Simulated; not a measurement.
# F6CdPtNb6Os2, PBE: a self-consistent calculation at fixed positions

Program: an electronic-structure code (development build), plane waves with its own PAW datasets. The cell is a stack of two films. It was generated, and needn't be a real material.

## Input

Lengths are in Å, energies in eV and positions fractional. Keys for the starting density, mixing and convergence are left out.

```yaml
crystal:
  lattice:
    - [5.17739, -0.104387, -0.045106]
    - [-0.110313, 5.372384, 0.003144]
    - [-0.082103, 0.005416, 9.571237]
  atoms:
    - { symbol: F, position: [0.654912, 0.182568, 0.203065] }
    - { symbol: F, position: [0.128094, 0.049248, 0.362183] }
    - { symbol: F, position: [0.150447, 0.301438, 0.082974] }
    - { symbol: F, position: [0.308262, 0.763443, 0.066299] }
    - { symbol: F, position: [0.315536, 0.501452, 0.327117] }
    - { symbol: F, position: [0.766352, 0.63291, 0.191316] }
    - { symbol: Cd, position: [0.9944, 0.981457, 0.125482] }
    - { symbol: Pt, position: [0.466577, 0.471997, 0.123633] }
    - { symbol: Nb, position: [0.371662, 0.823952, 0.770325] }
    - { symbol: Nb, position: [0.13664, 0.308545, 0.898475] }
    - { symbol: Nb, position: [0.400418, 0.809947, 0.499311] }
    - { symbol: Nb, position: [0.638801, 0.32246, 0.887376] }
    - { symbol: Nb, position: [0.871769, 0.072563, 0.630021] }
    - { symbol: Nb, position: [0.887268, 0.569461, 0.637474] }
    - { symbol: Os, position: [0.39971, 0.314054, 0.63539] }
    - { symbol: Os, position: [0.884697, 0.830314, 0.894107] }
kpoints:
  mp_grid: { grid: [4, 4, 2], shift: [0.0, 0.0, 0.0] }
magnetization:
  spin_polarized: false
scf:
  occupations: { method: methfessel_paxton, width: 0.0163 }
  lower_state_search: "off"
hamiltonian:
  pseudopotentials: { kind: paw }
  xc: pbe
basis:
  ecutwfc: 420
```

## Result

- Free energy: -75699.0377 eV per cell, -4731.1899 eV per atom (its zero depends on the PAW datasets)
- Energy extrapolated to zero smearing: -75699.0376 eV per cell
- Valence electrons: 190
- k-points at the start of the run: 20
- Spin: not polarised

Electrons near each atom are the smooth valence density's integral over a sphere (radii in Å: F 0.96, Cd 1.40, Pt 1.40, Nb 1.40, Os 1.40). The spheres may overlap, only waves up to 11 Å⁻¹ are summed, and the values aren't ionic charges.

| Atom | Electrons |
|---|---|
| F 1 | 6.69 |
| F 2 | 6.63 |
| F 3 | 7.05 |
| F 4 | 6.79 |
| F 5 | 6.68 |
| F 6 | 6.77 |
| Cd 7 | 19.21 |
| Pt 8 | 17.85 |
| Nb 9 | 11.29 |
| Nb 10 | 12.10 |
| Nb 11 | 11.13 |
| Nb 12 | 11.58 |
| Nb 13 | 11.33 |
| Nb 14 | 11.36 |
| Os 15 | 14.74 |
| Os 16 | 14.89 |

Long-wave Fourier components of the smooth valence density, as its integral over the cell times exp(-iG·r), in electrons:

| h k l | d, Å | Re | Im |
|---|---|---|---|
| 0 0 1 | 9.570 | 28.6 | 9.86 |
| 0 1 0 | 5.369 | 0.21 | -4.27 |
| 1 0 0 | 5.174 | 1.80 | -10.6 |
| 0 0 2 | 4.785 | -3.61 | -35.5 |
| 0 1 1 | 4.684 | -1.60 | -3.22 |
| 0 1 -1 | 4.681 | -3.49 | -4.37 |
| 1 0 -1 | 4.584 | 19.6 | 4.65 |
| 1 0 1 | 4.519 | 5.01 | 5.51 |
| 1 -1 0 | 3.804 | 36.0 | 0.42 |
| 1 1 0 | 3.652 | 29.6 | 9.68 |
| 0 1 2 | 3.573 | -2.07 | 7.22 |
| 0 1 -2 | 3.571 | 8.22 | -1.00 |
| 1 -1 -1 | 3.551 | 16.5 | 16.4 |
| 1 0 -2 | 3.543 | -0.27 | -11.9 |

This state isn't known to be the ground state.
